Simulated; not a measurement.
# Fe2O2, a composed functional +U: a self-consistent calculation at fixed positions

Program: an electronic-structure code (development build), plane waves with its own PAW datasets. The cell is a known structure type with other elements put in, at an estimated volume. It was generated, and needn't be a real material.

## Input

Lengths are in Å, energies in eV and positions fractional. Keys for the starting density, mixing and convergence are left out.

```yaml
crystal:
  lattice:
    - [3.124353, 0.0, 0.0]
    - [-1.562176, 2.705772, 0.0]
    - [0.0, 0.0, 5.007235]
  atoms:
    - { symbol: Fe, position: [0.66667, 0.33333, 0.0], spin: 4.0 }
    - { symbol: Fe, position: [0.33334, 0.66667, 0.5], spin: -4.0 }
    - { symbol: O, position: [0.66667, 0.33333, 0.345], spin: 0.0 }
    - { symbol: O, position: [0.33334, 0.66667, 0.845], spin: 0.0 }
kpoints:
  mp_grid: { grid: [7, 7, 4], shift: [0.0, 0.0, 0.0] }
magnetization:
  spin_polarized: true
scf:
  occupations: { method: fermi_dirac }
hamiltonian:
  pseudopotentials: { kind: paw }
  xc:
    exchange: { pbe: { weight: 1.0, kappa: 0.895, mu: 0.2193 } }
    correlation: lda
  hubbard:
    projectors: all-electron-ortho-atomic
    sites: [{ species: Fe, l: d, u_eff: 6.62 }]
basis:
  ecutwfc: 420
```

## Result

- Free energy: -10163.5272 eV per cell, -2540.8818 eV per atom (its zero depends on the PAW datasets)
- Energy extrapolated to zero smearing: -10163.5272 eV per cell
- Valence electrons: 44
- k-points at the start of the run: 99 (the crystal's symmetry wasn't imposed)
- Spin: collinear
- Total spin moment of the cell: about 0.0 μB

Electrons near each atom are the smooth valence density's integral over a sphere (radii in Å: Fe 1.40, O 0.95). The spheres may overlap, only waves up to 11 Å⁻¹ are summed, and the values aren't ionic charges. The spin moments are the program's own, from other spheres that don't overlap.

| Atom | Electrons | Spin moment, μB |
|---|---|---|
| Fe 1 | 16.49 | 2.99 |
| Fe 2 | 16.50 | -2.99 |
| O 3 | 5.96 | -0.03 |
| O 4 | 5.96 | 0.03 |

Long-wave Fourier components of the smooth valence density, as its integral over the cell times exp(-iG·r), in electrons:

| h k l | d, Å | Re | Im |
|---|---|---|---|
| 0 1 0 | 2.706 | -15.0 | 0.03 |
| 1 0 0 | 2.706 | -15.0 | 0.00 |
| 1 -1 0 | 2.706 | -15.0 | -0.03 |
| 0 0 2 | 2.504 | 17.5 | 7.51 |
| 0 1 1 | 2.381 | -5.47 | -13.4 |
| 0 1 -1 | 2.381 | 5.46 | -13.2 |
| 1 0 1 | 2.381 | 5.52 | 13.3 |
| 1 0 -1 | 2.381 | -5.52 | 13.3 |
| 1 -1 1 | 2.381 | -5.46 | -13.2 |
| 1 -1 -1 | 2.381 | 5.47 | -13.4 |
| 0 1 2 | 1.838 | -6.95 | -2.43 |
| 0 1 -2 | 1.838 | -6.73 | 2.44 |
| 1 0 2 | 1.838 | -6.85 | -2.57 |
| 1 0 -2 | 1.838 | -6.85 | 2.57 |

This state isn't known to be the ground state.
